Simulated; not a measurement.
# Mg2Cu4Ge2Br8, r2SCAN: a self-consistent calculation at fixed positions

Program: an electronic-structure code (development build), plane waves with its own PAW datasets. The cell is a known structure type with other elements put in, at an estimated volume. It was generated, and needn't be a real material.

## Input

Lengths are in Å, energies in eV and positions fractional. Keys for the starting density, mixing and convergence are left out.

```yaml
crystal:
  lattice:
    - [8.320611, 0.0, 0.0]
    - [0.0, 7.097248, 0.0]
    - [0.0, 0.0, 6.78133]
  atoms:
    - { symbol: Mg, position: [0.0, 0.6609, 0.4996] }
    - { symbol: Mg, position: [0.5, 0.3391, 0.9996] }
    - { symbol: Cu, position: [0.25186, 0.17587, 0.49469] }
    - { symbol: Cu, position: [0.24814, 0.82413, 0.99469] }
    - { symbol: Cu, position: [0.74814, 0.17587, 0.49469] }
    - { symbol: Cu, position: [0.75186, 0.82413, 0.99469] }
    - { symbol: Ge, position: [0.0, 0.32461, 0.0008] }
    - { symbol: Ge, position: [0.5, 0.67539, 0.5008] }
    - { symbol: Br, position: [0.2345, 0.1606, 0.1266] }
    - { symbol: Br, position: [0.2655, 0.8394, 0.6266] }
    - { symbol: Br, position: [0.7655, 0.1606, 0.1266] }
    - { symbol: Br, position: [0.7345, 0.8394, 0.6266] }
    - { symbol: Br, position: [0.0, 0.3117, 0.6455] }
    - { symbol: Br, position: [0.5, 0.6883, 0.1455] }
    - { symbol: Br, position: [0.0, 0.6487, 0.1116] }
    - { symbol: Br, position: [0.5, 0.3513, 0.6116] }
kpoints:
  mp_grid: { grid: [2, 3, 3], shift: [0.0, 0.0, 0.5] }
magnetization:
  spin_polarized: false
scf:
  occupations: { method: fermi_dirac }
  lower_state_search: "off"
hamiltonian:
  pseudopotentials: { kind: paw }
  xc: r2scan
basis:
  ecutwfc: 500
```

## Result

- Free energy: -61323.1726 eV per cell, -3832.6983 eV per atom (its zero depends on the PAW datasets)
- Energy extrapolated to zero smearing: -61323.0097 eV per cell
- Valence electrons: 180
- k-points at the start of the run: 8
- Spin: not polarised

Electrons near each atom are the smooth valence density's integral over a sphere (radii in Å: Mg 1.40, Cu 1.40, Ge 1.40, Br 1.40). The spheres may overlap, only waves up to 11 Å⁻¹ are summed, and the values aren't ionic charges.

| Atom | Electrons |
|---|---|
| Mg 1 | 8.80 |
| Mg 2 | 8.80 |
| Cu 3 | 18.35 |
| Cu 4 | 18.35 |
| Cu 5 | 18.35 |
| Cu 6 | 18.35 |
| Ge 7 | 13.08 |
| Ge 8 | 13.08 |
| Br 9 | 6.24 |
| Br 10 | 6.24 |
| Br 11 | 6.24 |
| Br 12 | 6.24 |
| Br 13 | 6.26 |
| Br 14 | 6.26 |
| Br 15 | 6.24 |
| Br 16 | 6.24 |

Long-wave Fourier components of the smooth valence density, as its integral over the cell times exp(-iG·r), in electrons:

| h k l | d, Å | Re | Im |
|---|---|---|---|
| 0 1 0 | 7.097 | 12.2 | 0.00 |
| 1 1 0 | 5.400 | 0.00 | -9.45 |
| 1 -1 0 | 5.400 | 0.00 | 9.45 |
| 1 0 1 | 5.257 | 10.9 | -0.06 |
| 1 0 -1 | 5.257 | 10.9 | 0.06 |
| 0 1 1 | 4.903 | -1.68 | 25.5 |
| 0 1 -1 | 4.903 | 1.68 | 25.5 |
| 1 1 1 | 4.224 | -2.73 | 0.20 |
| 1 1 -1 | 4.224 | -2.73 | -0.20 |
| 1 -1 1 | 4.224 | -2.73 | 0.20 |
| 1 -1 -1 | 4.224 | -2.73 | -0.20 |
| 2 0 0 | 4.160 | -26.8 | 0.00 |
| 2 1 0 | 3.589 | -60.6 | 0.00 |
| 2 -1 0 | 3.589 | -60.6 | 0.00 |

This state isn't known to be the ground state.
